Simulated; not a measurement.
# Ga2H2Ge2Ca2, PBE: a self-consistent calculation at fixed positions

Program: an electronic-structure code (development build), plane waves with its own PAW datasets. The cell is a slab in vacuum. It was generated, and needn't be a real material.

## Input

Lengths are in Å, energies in eV and positions fractional. Keys for the starting density, mixing and convergence are left out.

```yaml
crystal:
  lattice:
    - [4.140192, 0.0, 0.0]
    - [-0.012786, -4.787938, 0.0]
    - [0.0, 0.0, 19.124612]
  atoms:
    - { symbol: Ga, position: [0.270395, 0.588918, 0.032033] }
    - { symbol: Ga, position: [0.744296, 0.552987, 0.21744] }
    - { symbol: H, position: [0.247692, 0.879582, 0.030138] }
    - { symbol: H, position: [0.693213, 0.91666, 0.211885] }
    - { symbol: Ge, position: [0.343218, 0.430257, 0.149277] }
    - { symbol: Ge, position: [0.709174, 0.446845, 0.34251] }
    - { symbol: Ca, position: [0.763775, 0.000904, 0.085492] }
    - { symbol: Ca, position: [0.252687, 0.997956, 0.271706] }
kpoints:
  mp_grid: { grid: [4, 4, 1], shift: [0.0, 0.0, 0.0] }
magnetization:
  spin_polarized: false
scf:
  occupations: { method: fermi_dirac }
  lower_state_search: "off"
hamiltonian:
  pseudopotentials: { kind: paw }
  xc: pbe
basis:
  ecutwfc: 420
```

## Result

- Free energy: -19820.2828 eV per cell, -2477.5354 eV per atom (its zero depends on the PAW datasets)
- Energy extrapolated to zero smearing: -19820.2077 eV per cell
- Valence electrons: 76
- k-points at the start of the run: 10
- Spin: not polarised

Electrons near each atom are the smooth valence density's integral over a sphere (radii in Å: Ga 1.40, H 0.66, Ge 1.40, Ca 1.40). The spheres may overlap, only waves up to 11 Å⁻¹ are summed, and the values aren't ionic charges.

| Atom | Electrons |
|---|---|
| Ga 1 | 12.26 |
| Ga 2 | 12.35 |
| H 3 | 0.79 |
| H 4 | 0.67 |
| Ge 5 | 13.15 |
| Ge 6 | 12.63 |
| Ca 7 | 8.41 |
| Ca 8 | 8.40 |

Long-wave Fourier components of the smooth valence density, as the integral over the cell of the density times exp(-iG·r), in electrons:

| h k l | d, Å | Re | Im |
|---|---|---|---|
| 0 0 1 | 19.125 | 24.0 | -53.7 |
| 0 0 2 | 9.562 | -13.8 | -16.7 |
| 0 0 3 | 6.375 | 6.42 | -3.82 |
| 0 1 0 | 4.788 | -25.3 | 1.55 |
| 0 0 4 | 4.781 | 0.76 | -11.7 |
| 0 1 1 | 4.645 | -7.33 | 24.0 |
| 0 1 -1 | 4.645 | -3.32 | -11.7 |
| 0 1 2 | 4.281 | 7.43 | 7.61 |
| 0 1 -2 | 4.281 | 1.98 | 2.36 |
| 1 0 0 | 4.140 | -10.7 | 1.52 |
| 1 0 1 | 4.046 | 3.95 | -5.22 |
| 1 0 -1 | 4.046 | -9.99 | -21.5 |
| 0 1 3 | 3.828 | -1.88 | 5.29 |
| 0 1 -3 | 3.828 | 1.83 | 2.01 |

This state isn't known to be the ground state.
